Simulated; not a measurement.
# Fe2C2O6, r2SCAN +U: a self-consistent calculation at fixed positions

Program: an electronic-structure code (development build), plane waves with its own PAW datasets. The cell matches entry 9014728 of the Crystallography Open Database, at 1.013 times its volume per atom.

## Input

Lengths are in Å, energies in eV and positions fractional. Keys for the starting density, mixing and convergence are left out.

```yaml
crystal:
  lattice:
    - [2.32858724, 1.34441388, 5.01505478]
    - [-2.32858724, 1.34441388, 5.01505478]
    - [0.0, -2.68881772, 5.01505478]
  atoms:
    - { symbol: Fe, position: [0.0, 0.0, 0.0], spin: 4.0 }
    - { symbol: Fe, position: [0.5, 0.5, 0.5], spin: -4.0 }
    - { symbol: C, position: [0.25, 0.25, 0.25] }
    - { symbol: C, position: [0.75, 0.75, 0.75] }
    - { symbol: O, position: [0.528, 0.972, 0.25] }
    - { symbol: O, position: [0.25, 0.528, 0.972] }
    - { symbol: O, position: [0.972, 0.25, 0.528] }
    - { symbol: O, position: [0.472, 0.028, 0.75] }
    - { symbol: O, position: [0.75, 0.472, 0.028] }
    - { symbol: O, position: [0.028, 0.75, 0.472] }
kpoints:
  mp_grid: { grid: [5, 5, 5], shift: [0.0, 0.0, 0.0] }
magnetization:
  spin_polarized: true
scf:
  occupations: { method: gaussian, width: 0.0326 }
hamiltonian:
  pseudopotentials: { kind: paw }
  xc: r2scan
  hubbard:
    projectors: all-electron-ortho-atomic
    sites: [{ species: Fe, l: d, u: 3.65, j: 0.97 }]
basis:
  ecutwfc: 500
```

## Result

- Free energy: -12884.9301 eV per cell, -1288.4930 eV per atom (its zero depends on the PAW datasets)
- Energy extrapolated to zero smearing: -12884.9301 eV per cell
- Valence electrons: 76
- k-points at the start of the run: 63 (the crystal's symmetry wasn't imposed)
- Spin: collinear
- Total spin moment of the cell: about 0.0 μB

Electrons near each atom are the smooth valence density's integral over a sphere (radii in Å: Fe 1.40, C 1.06, O 0.95). The spheres may overlap, only waves up to 11 Å⁻¹ are summed, and the values aren't ionic charges. The spin moments are the program's own, from other spheres that don't overlap.

| Atom | Electrons | Spin moment, μB |
|---|---|---|
| Fe 1 | 15.41 | 0.01 |
| Fe 2 | 15.41 | -0.01 |
| C 3 | 5.84 | 0.00 |
| C 4 | 5.84 | 0.00 |
| O 5 | 6.01 | 0.01 |
| O 6 | 6.01 | -0.01 |
| O 7 | 6.01 | 0.00 |
| O 8 | 6.01 | 0.01 |
| O 9 | 6.01 | -0.01 |
| O 10 | 6.01 | 0.00 |

Long-wave Fourier components of the smooth valence density, as its integral over the cell times exp(-iG·r), in electrons:

| h k l | d, Å | Re | Im |
|---|---|---|---|
| 1 0 0 | 3.896 | -0.02 | 0.00 |
| 0 0 1 | 3.896 | 0.02 | 0.00 |
| 1 1 0 | 3.555 | 13.5 | 0.00 |
| 0 1 1 | 3.555 | 13.5 | 0.00 |
| 1 0 1 | 3.555 | 13.5 | 0.00 |
| 2 1 1 | 2.751 | 30.5 | 0.00 |
| 1 2 1 | 2.751 | 30.6 | 0.00 |
| 1 1 2 | 2.751 | 30.5 | 0.00 |
| 2 2 2 | 2.507 | -6.39 | 0.00 |
| 0 1 -1 | 2.329 | 12.6 | 0.00 |
| 1 0 -1 | 2.329 | 12.6 | 0.00 |
| 1 -1 0 | 2.329 | 12.6 | 0.00 |
| 1 2 0 | 2.112 | -15.1 | 0.00 |
| 2 1 0 | 2.112 | 15.1 | 0.00 |

This state isn't known to be the ground state.
